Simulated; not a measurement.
# PPt, PBE: a self-consistent calculation at fixed positions

Program: an electronic-structure code (development build), plane waves with its own PAW datasets. The cell is a known structure type with other elements put in, at an estimated volume. It was generated, and needn't be a real material.

## Input

Lengths are in Å, energies in eV and positions fractional. Keys for the starting density, mixing and convergence are left out.

```yaml
crystal:
  lattice:
    - [0.0, 2.566849, 2.566849]
    - [2.566849, 0.0, 2.566849]
    - [2.566849, 2.566849, 0.0]
  atoms:
    - { symbol: P, position: [0.0, 0.0, 0.0] }
    - { symbol: Pt, position: [0.5, 0.5, 0.5] }
kpoints:
  mp_grid: { grid: [6, 6, 6], shift: [0.0, 0.0, 0.0] }
magnetization:
  spin_polarized: false
scf:
  occupations: { method: cold, width: 0.1791 }
  lower_state_search: "off"
hamiltonian:
  pseudopotentials: { kind: paw }
  xc: pbe
basis:
  ecutwfc: 420
```

## Result

- Free energy: -13278.9483 eV per cell, -6639.4741 eV per atom (its zero depends on the PAW datasets)
- Energy extrapolated to zero smearing: -13278.9463 eV per cell
- Valence electrons: 23
- k-points at the start of the run: 16
- Spin: not polarised

Electrons near each atom are the smooth valence density's integral over a sphere (radii in Å: P 1.39, Pt 1.40). The spheres may overlap, only waves up to 11 Å⁻¹ are summed, and the values aren't ionic charges.

| Atom | Electrons |
|---|---|
| P 1 | 4.56 |
| Pt 2 | 17.00 |

Long-wave Fourier components of the smooth valence density, as its integral over the cell times exp(-iG·r), in electrons:

| h k l | d, Å | Re | Im |
|---|---|---|---|
| 0 0 1 | 2.964 | -9.06 | 0.00 |
| 0 1 0 | 2.964 | -9.06 | 0.00 |
| 1 0 0 | 2.964 | -9.06 | 0.00 |
| 1 1 1 | 2.964 | -9.06 | 0.00 |
| 0 1 1 | 2.567 | 10.3 | 0.00 |
| 1 0 1 | 2.567 | 10.3 | 0.00 |
| 1 1 0 | 2.567 | 10.3 | 0.00 |
| 0 1 -1 | 1.815 | 5.37 | 0.00 |
| 1 0 -1 | 1.815 | 5.37 | 0.00 |
| 1 1 2 | 1.815 | 5.37 | 0.00 |
| 1 -1 0 | 1.815 | 5.37 | 0.00 |
| 1 2 1 | 1.815 | 5.37 | 0.00 |
| 2 1 1 | 1.815 | 5.37 | 0.00 |
| 0 1 2 | 1.548 | -3.78 | 0.00 |

This state isn't known to be the ground state.
